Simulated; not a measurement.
# Cl4Bi2Ag2Pt2, r2SCAN: a self-consistent calculation at fixed positions

Program: an electronic-structure code (development build), plane waves with its own PAW datasets. The cell is a known structure type with other elements put in, then strained and with its atoms displaced. It was generated, and needn't be a real material.

## Input

Lengths are in Å, energies in eV and positions fractional. Keys for the starting density, mixing and convergence are left out.

```yaml
crystal:
  lattice:
    - [3.838669, 0.001166, -0.00109]
    - [1.917321, -6.635432, 0.000495]
    - [0.002423, 0.001339, -8.551241]
  atoms:
    - { symbol: Cl, position: [0.356452, 0.328879, 0.437695] }
    - { symbol: Cl, position: [0.691063, 0.672596, 0.938039] }
    - { symbol: Cl, position: [0.708111, 0.684433, 0.566956] }
    - { symbol: Cl, position: [0.320847, 0.30951, 0.067854] }
    - { symbol: Bi, position: [0.299252, 0.413145, 0.718542] }
    - { symbol: Bi, position: [0.687967, 0.608132, 0.243529] }
    - { symbol: Ag, position: [0.987079, 0.016105, 0.487406] }
    - { symbol: Ag, position: [0.000683, 0.999329, 0.995938] }
    - { symbol: Pt, position: [0.899408, 0.16687, 0.75836] }
    - { symbol: Pt, position: [0.059156, 0.85036, 0.256289] }
kpoints:
  mp_grid: { grid: [5, 3, 2], shift: [0.5, 0.0, 0.5] }
magnetization:
  spin_polarized: false
scf:
  occupations: { method: methfessel_paxton, width: 0.0401 }
  lower_state_search: "off"
hamiltonian:
  pseudopotentials: { kind: paw }
  xc: r2scan
basis:
  ecutwfc: 500
```

## Result

- Free energy: -69437.7864 eV per cell, -6943.7786 eV per atom (its zero depends on the PAW datasets)
- Energy extrapolated to zero smearing: -69437.7864 eV per cell
- Valence electrons: 132
- k-points at the start of the run: 15
- Spin: not polarised

Electrons near each atom are the smooth valence density's integral over a sphere (radii in Å: Cl 1.28, Bi 1.40, Ag 1.40, Pt 1.40). The spheres may overlap, only waves up to 11 Å⁻¹ are summed, and the values aren't ionic charges.

| Atom | Electrons |
|---|---|
| Cl 1 | 6.30 |
| Cl 2 | 6.23 |
| Cl 3 | 6.25 |
| Cl 4 | 6.20 |
| Bi 5 | 12.90 |
| Bi 6 | 12.88 |
| Ag 7 | 18.31 |
| Ag 8 | 18.27 |
| Pt 9 | 17.37 |
| Pt 10 | 17.49 |

Long-wave Fourier components of the smooth valence density, as its integral over the cell times exp(-iG·r), in electrons:

| h k l | d, Å | Re | Im |
|---|---|---|---|
| 0 0 1 | 8.551 | -1.81 | -1.25 |
| 0 1 0 | 6.636 | 20.8 | -1.31 |
| 0 1 -1 | 5.243 | -28.5 | 4.68 |
| 0 1 1 | 5.242 | 32.4 | -1.31 |
| 0 0 2 | 4.276 | -3.67 | 0.32 |
| 1 0 0 | 3.688 | 37.0 | 4.68 |
| 1 1 0 | 3.687 | 35.1 | 2.75 |
| 0 1 -2 | 3.595 | 24.8 | -9.32 |
| 0 1 2 | 3.594 | 22.9 | 5.37 |
| 1 0 1 | 3.387 | -0.15 | 0.00 |
| 1 1 1 | 3.386 | -0.60 | -3.42 |
| 1 0 -1 | 3.386 | 1.83 | 1.70 |
| 1 1 -1 | 3.385 | 0.35 | -3.58 |
| 0 2 0 | 3.318 | 12.6 | -2.47 |

This state isn't known to be the ground state.
